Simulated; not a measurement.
# Sc3SnB, r2SCAN: a self-consistent calculation at fixed positions

Program: an electronic-structure code (development build), plane waves with its own PAW datasets. The cell matches entry 1511324 of the Crystallography Open Database, at 0.981 times its volume per atom.

## Input

Lengths are in Å, energies in eV and positions fractional. Keys for the starting density, mixing and convergence are left out.

```yaml
crystal:
  lattice:
    - [4.541901, 0.0, 0.0]
    - [0.0, 4.541901, 0.0]
    - [0.0, 0.0, 4.541901]
  atoms:
    - { symbol: Sc, position: [0.0, 0.5, 0.5] }
    - { symbol: Sc, position: [0.5, 0.0, 0.5] }
    - { symbol: Sc, position: [0.5, 0.5, 0.0] }
    - { symbol: Sn, position: [0.0, 0.0, 0.0] }
    - { symbol: B, position: [0.5, 0.5, 0.5] }
kpoints:
  mp_grid: { grid: [4, 4, 4], shift: [0.5, 0.5, 0.5] }
magnetization:
  spin_polarized: false
scf:
  occupations: { method: cold, width: 0.1527 }
  lower_state_search: "off"
hamiltonian:
  pseudopotentials: { kind: paw }
  xc: r2scan
basis:
  ecutwfc: 500
```

## Result

- Free energy: -12620.3383 eV per cell, -2524.0677 eV per atom (its zero depends on the PAW datasets)
- Energy extrapolated to zero smearing: -12620.3402 eV per cell
- Valence electrons: 50
- k-points at the start of the run: 4
- Spin: not polarised

Electrons near each atom are the smooth valence density's integral over a sphere (radii in Å: Sc 1.40, Sn 1.40, B 1.15). The spheres may overlap, only waves up to 11 Å⁻¹ are summed, and the values aren't ionic charges.

| Atom | Electrons |
|---|---|
| Sc 1 | 9.68 |
| Sc 2 | 9.68 |
| Sc 3 | 9.68 |
| Sn 4 | 12.39 |
| B 5 | 3.10 |

Long-wave Fourier components of the smooth valence density, as its integral over the cell times exp(-iG·r), in electrons:

| h k l | d, Å | Re | Im |
|---|---|---|---|
| 0 0 1 | 4.542 | 0.09 | 0.00 |
| 0 1 0 | 4.542 | 0.09 | 0.00 |
| 1 0 0 | 4.542 | 0.09 | 0.00 |
| 0 1 1 | 3.212 | 3.84 | 0.00 |
| 0 1 -1 | 3.212 | 3.84 | 0.00 |
| 1 0 1 | 3.212 | 3.84 | 0.00 |
| 1 0 -1 | 3.212 | 3.84 | 0.00 |
| 1 1 0 | 3.212 | 3.84 | 0.00 |
| 1 -1 0 | 3.212 | 3.84 | 0.00 |
| 1 1 1 | 2.622 | 22.7 | 0.00 |
| 1 1 -1 | 2.622 | 22.7 | 0.00 |
| 1 -1 1 | 2.622 | 22.7 | 0.00 |
| 1 -1 -1 | 2.622 | 22.7 | 0.00 |
| 0 0 2 | 2.271 | 21.1 | 0.00 |

This state isn't known to be the ground state.
